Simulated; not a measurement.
# Cs2S4Ag6, r2SCAN: a self-consistent calculation at fixed positions

Program: an electronic-structure code (development build), plane waves with its own PAW datasets. The cell is a slab in vacuum. It was generated, and needn't be a real material.

## Input

Lengths are in Å, energies in eV and positions fractional. Keys for the starting density, mixing and convergence are left out.

```yaml
crystal:
  lattice:
    - [10.450306, 0.0, 0.0]
    - [-2.542211, -8.970347, 0.0]
    - [0.0, 0.0, 19.84852962]
  atoms:
    - { symbol: Cs, position: [0.807856, 0.989042, 0.464659] }
    - { symbol: Cs, position: [0.417374, 0.093488, 0.49463389] }
    - { symbol: S, position: [0.751607, 0.369705, 0.49097526] }
    - { symbol: S, position: [0.476383, 0.718293, 0.46818151] }
    - { symbol: Ag, position: [0.00449, 0.431233, 0.52603373] }
    - { symbol: Ag, position: [0.216434, 0.657474, 0.43061843] }
    - { symbol: Ag, position: [0.897253, 0.678438, 0.57175669] }
    - { symbol: Ag, position: [0.617049, 0.515526, 0.54999944] }
    - { symbol: Ag, position: [0.902912, 0.613145, 0.42824331] }
    - { symbol: Ag, position: [0.31706, 0.482787, 0.53399043] }
    - { symbol: S, position: [0.086404, 0.81565, 0.48970238] }
    - { symbol: S, position: [0.140495, 0.27399, 0.47063963] }
kpoints:
  mp_grid: { grid: [2, 2, 1], shift: [0.5, 0.0, 0.0] }
magnetization:
  spin_polarized: false
scf:
  occupations: { method: gaussian, width: 0.0537 }
  lower_state_search: "off"
hamiltonian:
  pseudopotentials: { kind: paw }
  xc: r2scan
efield:
  axis: 3
  dipole_correction: true
  amplitude: 0.125
basis:
  ecutwfc: 500
```

## Result

- Free energy: -60617.5736 eV per cell, -5051.4645 eV per atom (its zero depends on the PAW datasets)
- Energy extrapolated to zero smearing: -60617.5736 eV per cell
- Valence electrons: 156
- k-points at the start of the run: 2
- Spin: not polarised

Electrons near each atom are the smooth valence density's integral over a sphere (radii in Å: Cs 1.40, S 1.32, Ag 1.40). The spheres may overlap, only waves up to 11 Å⁻¹ are summed, and the values aren't ionic charges.

| Atom | Electrons |
|---|---|
| Cs 1 | 6.67 |
| Cs 2 | 6.67 |
| S 3 | 5.17 |
| S 4 | 5.09 |
| Ag 5 | 17.94 |
| Ag 6 | 17.88 |
| Ag 7 | 17.88 |
| Ag 8 | 17.88 |
| Ag 9 | 17.91 |
| Ag 10 | 17.89 |
| S 11 | 5.16 |
| S 12 | 5.13 |

Long-wave Fourier components of the smooth valence density, as its integral over the cell times exp(-iG·r), in electrons:

| h k l | d, Å | Re | Im |
|---|---|---|---|
| 0 0 1 | 19.849 | -146 | -0.41 |
| 1 0 0 | 10.054 | 29.4 | -0.67 |
| 0 0 2 | 9.924 | 120 | -0.39 |
| 0 1 0 | 8.970 | -73.2 | 32.5 |
| 1 0 1 | 8.969 | -33.7 | -3.31 |
| 1 0 -1 | 8.969 | -19.2 | 6.10 |
| 0 1 1 | 8.174 | 73.9 | -34.6 |
| 0 1 -1 | 8.174 | 62.7 | -21.6 |
| 1 -1 0 | 7.839 | -11.0 | -14.7 |
| 1 -1 1 | 7.291 | 14.1 | 24.8 |
| 1 -1 -1 | 7.291 | 6.11 | -0.78 |
| 1 0 2 | 7.063 | 31.1 | 5.05 |
| 1 0 -2 | 7.063 | 5.96 | -11.8 |
| 0 1 2 | 6.655 | -64.7 | 29.3 |

This state isn't known to be the ground state.
